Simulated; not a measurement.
# F11Hf2CdNa, revPBE: a self-consistent calculation at fixed positions

Program: an electronic-structure code (development build), plane waves with its own PAW datasets. The cell is a known structure type with other elements put in, at an estimated volume. It was generated, and needn't be a real material.

## Input

Lengths are in Å, energies in eV and positions fractional. Keys for the starting density, mixing and convergence are left out.

```yaml
crystal:
  lattice:
    - [4.710315, 3.496653, 0.0]
    - [4.710315, -3.496653, 0.0]
    - [3.52135, 0.0, -7.187967]
  atoms:
    - { symbol: F, position: [0.26589, 0.26589, 0.89111] }
    - { symbol: F, position: [0.73411, 0.73411, 0.10889] }
    - { symbol: Hf, position: [0.50282, 0.50282, 0.7662] }
    - { symbol: Hf, position: [0.49718, 0.49718, 0.2338] }
    - { symbol: Cd, position: [0.0, 0.0, 0.5] }
    - { symbol: F, position: [0.5, 0.5, 0.5] }
    - { symbol: F, position: [0.22143, 0.80249, 0.69197] }
    - { symbol: F, position: [0.19751, 0.77857, 0.30803] }
    - { symbol: F, position: [0.77857, 0.19751, 0.30803] }
    - { symbol: F, position: [0.80249, 0.22143, 0.69197] }
    - { symbol: F, position: [0.33117, 0.66883, 0.0] }
    - { symbol: F, position: [0.66883, 0.33117, 0.0] }
    - { symbol: Na, position: [0.0, 0.0, 0.0] }
    - { symbol: F, position: [0.25288, 0.25288, 0.35132] }
    - { symbol: F, position: [0.74712, 0.74712, 0.64868] }
kpoints:
  mp_grid: { grid: [4, 4, 3], shift: [0.5, 0.5, 0.5] }
magnetization:
  spin_polarized: false
scf:
  occupations: { method: fermi_dirac }
  lower_state_search: "off"
hamiltonian:
  pseudopotentials: { kind: paw }
  xc: revpbe
basis:
  ecutwfc: 420
```

## Result

- Free energy: -50137.0592 eV per cell, -3342.4706 eV per atom (its zero depends on the PAW datasets)
- Energy extrapolated to zero smearing: -50137.0592 eV per cell
- Valence electrons: 158
- k-points at the start of the run: 16
- Spin: not polarised

Electrons near each atom are the smooth valence density's integral over a sphere (radii in Å: F 0.96, Hf 1.40, Cd 1.40, Na 1.40). The spheres may overlap, only waves up to 11 Å⁻¹ are summed, and the values aren't ionic charges.

| Atom | Electrons |
|---|---|
| F 1 | 6.73 |
| F 2 | 6.73 |
| Hf 3 | 24.02 |
| Hf 4 | 24.02 |
| Cd 5 | 18.79 |
| F 6 | 6.76 |
| F 7 | 6.74 |
| F 8 | 6.74 |
| F 9 | 6.74 |
| F 10 | 6.74 |
| F 11 | 6.75 |
| F 12 | 6.75 |
| Na 13 | 8.29 |
| F 14 | 6.75 |
| F 15 | 6.75 |

Long-wave Fourier components of the smooth valence density, as its integral over the cell times exp(-iG·r), in electrons:

| h k l | d, Å | Re | Im |
|---|---|---|---|
| 0 0 1 | 7.188 | -5.63 | 0.00 |
| 0 1 0 | 5.390 | -27.0 | 0.00 |
| 1 0 0 | 5.390 | -27.0 | 0.00 |
| 0 1 1 | 5.044 | -19.1 | 0.00 |
| 1 0 1 | 5.044 | -19.1 | 0.00 |
| 1 1 1 | 4.647 | -5.54 | 0.00 |
| 1 1 0 | 4.230 | 82.7 | 0.00 |
| 0 1 -1 | 3.828 | -12.5 | 0.00 |
| 1 0 -1 | 3.828 | -12.5 | 0.00 |
| 1 1 2 | 3.641 | -18.9 | 0.00 |
| 0 0 2 | 3.594 | -16.4 | 0.00 |
| 1 -1 0 | 3.497 | 61.8 | 0.00 |
| 0 1 2 | 3.473 | 64.4 | 0.00 |
| 1 0 2 | 3.473 | 64.4 | 0.00 |

This state isn't known to be the ground state.
